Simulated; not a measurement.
# HoI2Si2, a composed functional: a self-consistent calculation at fixed positions

Program: an electronic-structure code (development build), plane waves with its own PAW datasets. The cell is a known structure type with other elements put in, at an estimated volume. It was generated, and needn't be a real material.

## Input

Lengths are in Å, energies in eV and positions fractional. Keys for the starting density, mixing and convergence are left out.

```yaml
crystal:
  lattice:
    - [0.0, 4.907529, 0.0]
    - [4.907529, 0.0, 0.0]
    - [2.453765, 2.453765, -5.882361]
  atoms:
    - { symbol: Ho, position: [0.0, 0.0, 0.0] }
    - { symbol: I, position: [0.75, 0.25, 0.5] }
    - { symbol: I, position: [0.25, 0.75, 0.5] }
    - { symbol: Si, position: [0.383, 0.383, 0.234] }
    - { symbol: Si, position: [0.617, 0.617, 0.766] }
kpoints:
  mp_grid: { grid: [4, 4, 3], shift: [0.0, 0.0, 0.0] }
magnetization:
  spin_polarized: false
scf:
  occupations: { method: fermi_dirac }
  lower_state_search: "off"
hamiltonian:
  pseudopotentials: { kind: paw }
  xc: { exchange: { slater: 0.45, b88: 0.55 }, correlation: pbe }
basis:
  ecutwfc: 420
```

## Result

- Free energy: -27290.3756 eV per cell, -5458.0751 eV per atom (its zero depends on the PAW datasets)
- Energy extrapolated to zero smearing: -27289.9782 eV per cell
- Valence electrons: 63
- k-points at the start of the run: 17
- Spin: not polarised

Electrons near each atom are the smooth valence density's integral over a sphere (radii in Å: Ho 1.40, I 1.40, Si 1.40). The spheres may overlap, only waves up to 11 Å⁻¹ are summed, and the values aren't ionic charges.

| Atom | Electrons |
|---|---|
| Ho 1 | 18.75 |
| I 2 | 15.11 |
| I 3 | 15.11 |
| Si 4 | 2.92 |
| Si 5 | 2.92 |

Long-wave Fourier components of the smooth valence density, as its integral over the cell times exp(-iG·r), in electrons:

| h k l | d, Å | Re | Im |
|---|---|---|---|
| 0 0 1 | 5.882 | -10.3 | 0.00 |
| 0 1 0 | 4.529 | 13.3 | 0.00 |
| 0 1 1 | 4.529 | 13.3 | 0.00 |
| 1 0 0 | 4.529 | 13.3 | 0.00 |
| 1 0 1 | 4.529 | 13.3 | 0.00 |
| 1 1 1 | 3.470 | -4.92 | 0.00 |
| 1 -1 0 | 3.470 | -4.93 | 0.00 |
| 0 1 2 | 3.064 | 15.0 | 0.00 |
| 1 0 2 | 3.064 | 15.0 | 0.00 |
| 0 1 -1 | 3.064 | 15.0 | 0.00 |
| 1 0 -1 | 3.064 | 15.0 | 0.00 |
| 1 1 0 | 2.989 | 33.8 | 0.00 |
| 1 1 2 | 2.989 | 33.8 | 0.00 |
| 1 -1 1 | 2.989 | 33.8 | 0.00 |

This state isn't known to be the ground state.
